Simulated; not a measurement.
# SrN8Si6, a composed functional: a self-consistent calculation at fixed positions

Program: an electronic-structure code (development build), plane waves with its own PAW datasets. The cell is disordered. It was generated, and needn't be a real material.

## Input

Lengths are in Å, energies in eV and positions fractional. Keys for the starting density, mixing and convergence are left out.

```yaml
crystal:
  lattice:
    - [5.796263, -0.886386, -0.379671]
    - [0.608524, 5.614951, 0.460593]
    - [1.058347, 0.935068, 5.339362]
  atoms:
    - { symbol: Sr, position: [0.594619, 0.849646, 0.689694] }
    - { symbol: "N", position: [0.2183, 0.603585, 0.594882] }
    - { symbol: "N", position: [0.969024, 0.120521, 0.092962] }
    - { symbol: "N", position: [0.059188, 0.431923, 0.231269] }
    - { symbol: "N", position: [0.355387, 0.352554, 0.479509] }
    - { symbol: "N", position: [0.234948, 0.95081, 0.423089] }
    - { symbol: "N", position: [0.27274, 0.228576, 0.14629] }
    - { symbol: Si, position: [0.687908, 0.445058, 0.264257] }
    - { symbol: Si, position: [0.354837, 0.703475, 0.208043] }
    - { symbol: Si, position: [0.600193, 0.078074, 0.134622] }
    - { symbol: Si, position: [0.956956, 0.753145, 0.32497] }
    - { symbol: Si, position: [0.07881, 0.970604, 0.785389] }
    - { symbol: Si, position: [0.928522, 0.483077, 0.872399] }
    - { symbol: "N", position: [0.414136, 0.269677, 0.81789] }
    - { symbol: "N", position: [0.912555, 0.26554, 0.554728] }
kpoints:
  mp_grid: { grid: [3, 4, 4], shift: [0.5, 0.5, 0.5] }
magnetization:
  spin_polarized: false
scf:
  occupations: { method: cold, width: 0.0145 }
  lower_state_search: "off"
hamiltonian:
  pseudopotentials: { kind: paw }
  xc:
    exchange: { pbe: { weight: 1.0, kappa: 0.535, mu: 0.1934 } }
    correlation: pbe
basis:
  ecutwfc: 420
```

## Result

- Free energy: -10328.5391 eV per cell, -688.5693 eV per atom (its zero depends on the PAW datasets)
- Energy extrapolated to zero smearing: -10328.5391 eV per cell
- Valence electrons: 74
- k-points at the start of the run: 24
- Spin: not polarised

Electrons near each atom are the smooth valence density's integral over a sphere (radii in Å: Sr 1.40, N 1.02, Si 1.40). The spheres may overlap, only waves up to 11 Å⁻¹ are summed, and the values aren't ionic charges.

| Atom | Electrons |
|---|---|
| Sr 1 | 8.21 |
| N 2 | 4.66 |
| N 3 | 4.72 |
| N 4 | 4.68 |
| N 5 | 4.53 |
| N 6 | 4.68 |
| N 7 | 4.53 |
| Si 8 | 3.64 |
| Si 9 | 3.68 |
| Si 10 | 3.53 |
| Si 11 | 3.63 |
| Si 12 | 3.22 |
| Si 13 | 3.41 |
| N 14 | 4.46 |
| N 15 | 4.55 |

Long-wave Fourier components of the smooth valence density, as the integral over the cell of the density times exp(-iG·r), in electrons:

| h k l | d, Å | Re | Im |
|---|---|---|---|
| 1 0 0 | 5.828 | 2.57 | -10.3 |
| 0 1 0 | 5.444 | 0.41 | -8.02 |
| 0 0 1 | 5.285 | -6.70 | -2.86 |
| 0 1 1 | 4.449 | -2.44 | -2.89 |
| 1 0 1 | 4.168 | -2.82 | -3.07 |
| 1 -1 0 | 4.145 | 0.49 | 6.14 |
| 1 1 0 | 3.830 | -5.78 | -0.73 |
| 1 0 -1 | 3.703 | 5.51 | 11.2 |
| 1 1 1 | 3.598 | -5.17 | -1.77 |
| 1 -1 -1 | 3.478 | 7.10 | -1.55 |
| 0 1 -1 | 3.360 | 7.47 | -6.36 |
| 1 -1 1 | 3.081 | 1.35 | -2.42 |
| 2 0 0 | 2.914 | 1.29 | 2.63 |
| 1 1 -1 | 2.766 | 1.07 | 0.46 |

This state isn't known to be the ground state.
